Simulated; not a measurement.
# UB2Os3, PBE: a self-consistent calculation at fixed positions

Program: an electronic-structure code (development build), plane waves with its own PAW datasets. The cell matches entry 1510805 of the Crystallography Open Database, at 1.003 times its volume per atom.

## Input

Lengths are in Å, energies in eV and positions fractional. Keys for the starting density, mixing and convergence are left out.

```yaml
crystal:
  lattice:
    - [5.528219, 0.0, 0.0]
    - [-2.764109, 4.78758, 0.0]
    - [0.0, 0.0, 2.978812]
  atoms:
    - { symbol: U, position: [0.0, 0.0, 0.0] }
    - { symbol: B, position: [0.3333, 0.6667, 0.0] }
    - { symbol: B, position: [0.6666, 0.3333, 0.0] }
    - { symbol: Os, position: [0.5, 0.0, 0.5] }
    - { symbol: Os, position: [0.5, 0.5, 0.5] }
    - { symbol: Os, position: [0.0, 0.5, 0.5] }
kpoints:
  mp_grid: { grid: [4, 4, 6], shift: [0.0, 0.0, 0.0] }
magnetization:
  spin_polarized: false
scf:
  occupations: { method: fermi_dirac }
  lower_state_search: "off"
hamiltonian:
  pseudopotentials: { kind: paw }
  xc: pbe
basis:
  ecutwfc: 420
```

## Result

- Free energy: -48557.9816 eV per cell, -8092.9969 eV per atom (its zero depends on the PAW datasets)
- Energy extrapolated to zero smearing: -48557.8986 eV per cell
- Valence electrons: 68
- k-points at the start of the run: 28
- Spin: not polarised

Electrons near each atom are the smooth valence density's integral over a sphere (radii in Å: U 1.40, B 1.15, Os 1.40). The spheres may overlap, only waves up to 11 Å⁻¹ are summed, and the values aren't ionic charges.

| Atom | Electrons |
|---|---|
| U 1 | 11.02 |
| B 2 | 3.42 |
| B 3 | 3.42 |
| Os 4 | 15.28 |
| Os 5 | 15.28 |
| Os 6 | 15.28 |

Long-wave Fourier components of the smooth valence density, as the integral over the cell of the density times exp(-iG·r), in electrons:

| h k l | d, Å | Re | Im |
|---|---|---|---|
| 0 1 0 | 4.788 | -5.38 | 0.00 |
| 1 -1 0 | 4.788 | -5.38 | 0.00 |
| 1 0 0 | 4.788 | -5.38 | 0.00 |
| 0 0 1 | 2.979 | -19.0 | 0.00 |
| 1 1 0 | 2.764 | -1.35 | 0.00 |
| 1 -2 0 | 2.764 | -1.35 | 0.00 |
| 2 -1 0 | 2.764 | -1.35 | 0.00 |
| 0 1 1 | 2.529 | 10.2 | 0.00 |
| 0 1 -1 | 2.529 | 10.2 | 0.00 |
| 1 0 1 | 2.529 | 10.2 | 0.00 |
| 1 0 -1 | 2.529 | 10.2 | 0.00 |
| 1 -1 1 | 2.529 | 10.2 | 0.00 |
| 1 -1 -1 | 2.529 | 10.2 | 0.00 |
| 0 2 0 | 2.394 | 23.0 | 0.00 |

This state isn't known to be the ground state.
